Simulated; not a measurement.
# PbOYb3, PBE: a self-consistent calculation at fixed positions

Program: an electronic-structure code (development build), plane waves with its own PAW datasets. The cell matches entry 1535983 of the Crystallography Open Database, at 1.035 times its volume per atom.

## Input

Lengths are in Å, energies in eV and positions fractional. Keys for the starting density, mixing and convergence are left out.

```yaml
crystal:
  lattice:
    - [4.91413, 0.0, 0.0]
    - [0.0, 4.91413, 0.0]
    - [0.0, 0.0, 4.91413]
  atoms:
    - { symbol: Pb, position: [0.0, 0.0, 0.0] }
    - { symbol: O, position: [0.5, 0.5, 0.5] }
    - { symbol: Yb, position: [0.0, 0.5, 0.5] }
    - { symbol: Yb, position: [0.5, 0.0, 0.5] }
    - { symbol: Yb, position: [0.5, 0.5, 0.0] }
kpoints:
  mp_grid: { grid: [4, 4, 4], shift: [0.0, 0.0, 0.0] }
magnetization:
  spin_polarized: false
scf:
  occupations: { method: fermi_dirac }
  lower_state_search: "off"
hamiltonian:
  pseudopotentials: { kind: paw }
  xc: pbe
basis:
  ecutwfc: 420
```

## Result

- Free energy: -53863.6849 eV per cell, -10772.7370 eV per atom (its zero depends on the PAW datasets)
- Energy extrapolated to zero smearing: -53863.5982 eV per cell
- Valence electrons: 92
- k-points at the start of the run: 10
- Spin: not polarised

Electrons near each atom are the smooth valence density's integral over a sphere (radii in Å: Pb 1.40, O 0.95, Yb 1.40). The spheres may overlap, only waves up to 11 Å⁻¹ are summed, and the values aren't ionic charges.

| Atom | Electrons |
|---|---|
| Pb 1 | 12.13 |
| O 2 | 5.63 |
| Yb 3 | 22.07 |
| Yb 4 | 22.07 |
| Yb 5 | 22.07 |

Long-wave Fourier components of the smooth valence density, as its integral over the cell times exp(-iG·r), in electrons:

| h k l | d, Å | Re | Im |
|---|---|---|---|
| 0 0 1 | 4.914 | -14.8 | 0.00 |
| 0 1 0 | 4.914 | -14.8 | 0.00 |
| 1 0 0 | 4.914 | -14.8 | 0.00 |
| 0 1 1 | 3.475 | -4.29 | 0.00 |
| 0 1 -1 | 3.475 | -4.29 | 0.00 |
| 1 0 1 | 3.475 | -4.29 | 0.00 |
| 1 0 -1 | 3.475 | -4.29 | 0.00 |
| 1 1 0 | 3.475 | -4.29 | 0.00 |
| 1 -1 0 | 3.475 | -4.29 | 0.00 |
| 1 1 1 | 2.837 | 50.4 | 0.00 |
| 1 1 -1 | 2.837 | 50.4 | 0.00 |
| 1 -1 1 | 2.837 | 50.4 | 0.00 |
| 1 -1 -1 | 2.837 | 50.4 | 0.00 |
| 0 0 2 | 2.457 | 53.0 | 0.00 |

This state isn't known to be the ground state.
